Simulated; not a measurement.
# AlAs, PBE: a self-consistent calculation at fixed positions

Program: an electronic-structure code (development build), plane waves with its own PAW datasets. The cell is a known structure type with other elements put in, then strained and with its atoms displaced. It was generated, and needn't be a real material.

## Input

Lengths are in Å, energies in eV and positions fractional. Keys for the starting density, mixing and convergence are left out.

```yaml
crystal:
  lattice:
    - [-0.041338, 2.829979, 2.832875]
    - [2.811368, 0.003911, 2.787626]
    - [2.83472, 2.808082, -0.01944]
  atoms:
    - { symbol: Al, position: [0.045106, 0.956288, 0.041419] }
    - { symbol: As, position: [0.213893, 0.202729, 0.250355] }
kpoints:
  mp_grid: { grid: [5, 6, 6], shift: [0.5, 0.0, 0.5] }
magnetization:
  spin_polarized: false
scf:
  occupations: { method: gaussian, width: 0.0178 }
  lower_state_search: "off"
hamiltonian:
  pseudopotentials: { kind: paw }
  xc: pbe
basis:
  ecutwfc: 420
```

## Result

- Free energy: -5393.2537 eV per cell, -2696.6269 eV per atom (its zero depends on the PAW datasets)
- Energy extrapolated to zero smearing: -5393.2537 eV per cell
- Valence electrons: 18
- k-points at the start of the run: 90
- Spin: not polarised

Electrons near each atom are the smooth valence density's integral over a sphere (radii in Å: Al 1.40, As 1.40). The spheres may overlap, only waves up to 11 Å⁻¹ are summed, and the values aren't ionic charges.

| Atom | Electrons |
|---|---|
| Al 1 | 2.44 |
| As 2 | 14.42 |

Long-wave Fourier components of the smooth valence density, as its integral over the cell times exp(-iG·r), in electrons:

| h k l | d, Å | Re | Im |
|---|---|---|---|
| 1 0 0 | 3.306 | 3.08 | -10.7 |
| 0 0 1 | 3.272 | 0.61 | -10.9 |
| 1 1 1 | 3.242 | -4.76 | 9.09 |
| 0 1 0 | 3.236 | 3.73 | -10.0 |
| 0 1 1 | 2.843 | -8.96 | -2.84 |
| 1 1 0 | 2.819 | -8.03 | -4.87 |
| 1 0 1 | 2.817 | -9.13 | -2.37 |
| 1 0 -1 | 2.025 | 7.02 | 1.64 |
| 1 -1 0 | 2.007 | 7.10 | -0.48 |
| 2 1 1 | 2.002 | 5.08 | 4.87 |
| 1 1 2 | 1.995 | 5.96 | 3.56 |
| 0 1 -1 | 1.984 | 6.69 | 2.05 |
| 1 2 1 | 1.980 | 4.55 | 5.08 |
| 1 -1 -1 | 1.727 | 0.27 | 6.05 |

This state isn't known to be the ground state.
